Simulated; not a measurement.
# Pr2Pd2Eu2O6, r2SCAN: a self-consistent calculation at fixed positions

Program: an electronic-structure code (development build), plane waves with its own PAW datasets. The cell is a known structure type with other elements put in, at an estimated volume. It was generated, and needn't be a real material.

## Input

Lengths are in Å, energies in eV and positions fractional. Keys for the starting density, mixing and convergence are left out.

```yaml
crystal:
  lattice:
    - [0.0, 3.92116831, 0.0]
    - [6.56995765, -1.96058415, 0.0]
    - [1.91365002, 0.0, -7.06387888]
  atoms:
    - { symbol: Pr, position: [0.65052, 0.30104, 0.91897] }
    - { symbol: Pr, position: [0.34948, 0.69896, 0.08103] }
    - { symbol: Pd, position: [0.00665, 0.0133, 0.22254] }
    - { symbol: Pd, position: [0.99335, 0.9867, 0.77746] }
    - { symbol: Eu, position: [0.35751, 0.71502, 0.56441] }
    - { symbol: Eu, position: [0.64249, 0.28498, 0.43559] }
    - { symbol: O, position: [0.8322, 0.6644, 0.867] }
    - { symbol: O, position: [0.1678, 0.3356, 0.133] }
    - { symbol: O, position: [0.4938, 0.9876, 0.8011] }
    - { symbol: O, position: [0.5062, 0.0124, 0.1989] }
    - { symbol: O, position: [0.1515, 0.303, 0.7199] }
    - { symbol: O, position: [0.8485, 0.697, 0.2801] }
kpoints:
  mp_grid: { grid: [5, 3, 3], shift: [0.5, 0.0, 0.0] }
magnetization:
  spin_polarized: false
scf:
  occupations: { method: fermi_dirac }
  lower_state_search: standard
hamiltonian:
  pseudopotentials: { kind: paw }
  xc: r2scan
basis:
  ecutwfc: 500
```

## Result

- Free energy: -48834.7236 eV per cell, -4069.5603 eV per atom (its zero depends on the PAW datasets)
- Energy extrapolated to zero smearing: -48834.3188 eV per cell
- Valence electrons: 132
- k-points at the start of the run: 23
- Spin: not polarised

Electrons near each atom are the smooth valence density's integral over a sphere (radii in Å: Pr 1.40, Pd 1.40, Eu 1.40, O 0.95). The spheres may overlap, only waves up to 11 Å⁻¹ are summed, and the values aren't ionic charges.

| Atom | Electrons |
|---|---|
| Pr 1 | 10.50 |
| Pr 2 | 10.50 |
| Pd 3 | 17.89 |
| Pd 4 | 17.89 |
| Eu 5 | 14.72 |
| Eu 6 | 14.72 |
| O 7 | 5.69 |
| O 8 | 5.69 |
| O 9 | 5.79 |
| O 10 | 5.79 |
| O 11 | 5.68 |
| O 12 | 5.68 |

Long-wave Fourier components of the smooth valence density, as its integral over the cell times exp(-iG·r), in electrons:

| h k l | d, Å | Re | Im |
|---|---|---|---|
| 0 0 1 | 7.064 | 6.34 | 0.00 |
| 0 1 0 | 6.341 | 21.1 | 0.00 |
| 0 1 1 | 5.485 | 4.11 | 0.00 |
| 0 1 -1 | 4.204 | 7.47 | 0.00 |
| 1 -1 0 | 3.746 | 4.91 | 0.00 |
| 1 0 0 | 3.746 | 4.91 | 0.00 |
| 0 0 2 | 3.532 | -19.9 | 0.00 |
| 0 1 2 | 3.499 | -20.4 | 0.00 |
| 1 0 1 | 3.421 | 11.1 | 0.00 |
| 1 -1 -1 | 3.421 | 11.1 | 0.00 |
| 0 2 1 | 3.225 | 8.61 | 0.00 |
| 1 0 -1 | 3.209 | 6.57 | 0.00 |
| 1 -1 1 | 3.209 | 6.56 | 0.00 |
| 0 2 0 | 3.171 | -6.45 | 0.00 |

This state isn't known to be the ground state.
